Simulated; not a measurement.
# Y2Rb2S4, PBE: a self-consistent calculation at fixed positions

Program: an electronic-structure code (development build), plane waves with its own PAW datasets. The cell is a crystal's, with a point defect. It was generated, and needn't be a real material. It carries a charge of -1 e.

## Input

Lengths are in Å, energies in eV and positions fractional. Keys for the starting density, mixing and convergence are left out.

```yaml
crystal:
  lattice:
    - [6.219414, 3.602654, 0.00417]
    - [-2.032147, 3.531655, 0.10598]
    - [-2.148412, 1.340322, 7.788838]
  atoms:
    - { symbol: "Y", position: [0.268605, 0.260224, 0.49819] }
    - { symbol: Rb, position: [0.767694, 0.748694, 0.510598] }
    - { symbol: "Y", position: [0.996964, 0.958865, 0.016376] }
    - { symbol: Rb, position: [0.498322, 0.489146, 0.995814] }
    - { symbol: S, position: [0.142328, 0.658057, 0.697948] }
    - { symbol: S, position: [0.619184, 0.167585, 0.699946] }
    - { symbol: S, position: [0.390241, 0.86185, 0.292892] }
    - { symbol: S, position: [0.881958, 0.376042, 0.302247] }
kpoints:
  mp_grid: { grid: [3, 5, 3], shift: [0.0, 0.5, 0.0] }
magnetization:
  spin_polarized: false
scf:
  occupations: { method: fermi_dirac }
  lower_state_search: "off"
hamiltonian:
  pseudopotentials: { kind: paw }
  xc: pbe
total_charge: -1
basis:
  ecutwfc: 420
```

## Result

- Free energy: -17842.7858 eV per cell, -2230.3482 eV per atom (its zero depends on the PAW datasets)
- Energy extrapolated to zero smearing: -17842.7487 eV per cell
- Valence electrons: 65
- k-points at the start of the run: 23
- Spin: not polarised

Electrons near each atom are the smooth valence density's integral over a sphere (radii in Å: Y 1.40, Rb 1.40, S 1.32). The spheres may overlap, only waves up to 11 Å⁻¹ are summed, and the values aren't ionic charges.

| Atom | Electrons |
|---|---|
| Y 1 | 8.80 |
| Rb 2 | 7.70 |
| Y 3 | 8.66 |
| Rb 4 | 7.52 |
| S 5 | 5.35 |
| S 6 | 5.36 |
| S 7 | 5.34 |
| S 8 | 5.31 |

Long-wave Fourier components of the smooth valence density, as the integral over the cell of the density times exp(-iG·r), in electrons:

| h k l | d, Å | Re | Im |
|---|---|---|---|
| 0 0 1 | 7.729 | -6.82 | -0.40 |
| 1 0 0 | 7.104 | 0.60 | -1.72 |
| 1 0 -1 | 5.678 | 1.61 | 2.87 |
| 1 0 1 | 4.874 | 1.46 | -0.01 |
| 0 1 1 | 3.987 | 1.69 | 1.75 |
| 0 1 0 | 3.887 | -0.16 | 0.33 |
| 0 0 2 | 3.864 | 11.4 | -2.03 |
| 1 0 -2 | 3.635 | 1.26 | 0.55 |
| 2 0 0 | 3.552 | 0.81 | 2.92 |
| 1 -1 -1 | 3.521 | 1.90 | -0.48 |
| 1 1 0 | 3.482 | 1.33 | 3.43 |
| 1 1 1 | 3.435 | 8.49 | 1.51 |
| 2 0 -1 | 3.432 | 8.99 | 0.08 |
| 1 -1 0 | 3.342 | 8.32 | -3.13 |

This state isn't known to be the ground state.
